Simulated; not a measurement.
# Dy2N2, PBE +U: a self-consistent calculation at fixed positions

Program: an electronic-structure code (development build), plane waves with its own PAW datasets. The cell is a known structure type with other elements put in, at an estimated volume. It was generated, and needn't be a real material.

## Input

Lengths are in Å, energies in eV and positions fractional. Keys for the starting density, mixing and convergence are left out.

```yaml
crystal:
  lattice:
    - [2.42662844, 2.42662844, 0.0]
    - [-2.42662844, 2.42662844, 0.0]
    - [0.0, 0.0, 4.85325688]
  atoms:
    - { symbol: Dy, position: [0.0, 0.0, 0.0], spin: 1.43 }
    - { symbol: Dy, position: [0.5, 0.5, 0.5], spin: 1.43 }
    - { symbol: "N", position: [0.0, 0.0, 0.5] }
    - { symbol: "N", position: [0.5, 0.5, 0.0] }
kpoints:
  mp_grid: { grid: [5, 5, 4], shift: [0.5, 0.5, 0.5] }
magnetization:
  spin_polarized: true
scf:
  occupations: { method: fermi_dirac }
hamiltonian:
  pseudopotentials: { kind: paw }
  xc: pbe
  hubbard:
    projectors: all-electron-ortho-atomic
    sites: [{ species: Dy, l: f, u_eff: 4.74 }]
basis:
  ecutwfc: 420
```

## Result

- Free energy: -21984.0131 eV per cell, -5496.0033 eV per atom (its zero depends on the PAW datasets)
- Valence electrons: 50
- Spin: collinear
- Total spin moment of the cell: about 10.0 μB

Electrons near each atom are the smooth valence density's integral over a sphere (radii in Å: Dy 1.40, N 1.02). The spheres may overlap, only waves up to 11 Å⁻¹ are summed, and the values aren't ionic charges. The spin moments are the program's own, from other spheres that don't overlap.

| Atom | Electrons | Spin moment, μB |
|---|---|---|
| Dy 1 | 17.94 | 4.95 |
| Dy 2 | 17.94 | 4.95 |
| N 3 | 4.85 | -0.07 |
| N 4 | 4.85 | -0.07 |

Long-wave Fourier components of the smooth valence density, as its integral over the cell times exp(-iG·r), in electrons:

| h k l | d, Å | Re | Im |
|---|---|---|---|
| 0 1 1 | 2.802 | 17.2 | 0.00 |
| 0 1 -1 | 2.802 | 17.2 | 0.00 |
| 1 0 1 | 2.802 | 17.2 | 0.00 |
| 1 0 -1 | 2.802 | 17.2 | 0.00 |
| 0 0 2 | 2.427 | 26.7 | 0.00 |
| 1 1 0 | 2.427 | 26.7 | 0.00 |
| 1 -1 0 | 2.427 | 26.7 | 0.00 |
| 0 1 2 | 1.981 | -0.04 | 0.00 |
| 0 1 -2 | 1.981 | 0.04 | 0.00 |
| 0 2 0 | 1.716 | 16.6 | 0.00 |
| 1 1 2 | 1.716 | 16.5 | 0.00 |
| 1 1 -2 | 1.716 | 16.5 | 0.00 |
| 1 -1 2 | 1.716 | 16.5 | 0.00 |
| 1 -1 -2 | 1.716 | 16.5 | 0.00 |

This state isn't known to be the ground state. An open f shell has many self-consistent states, and a run often ends in a higher one.
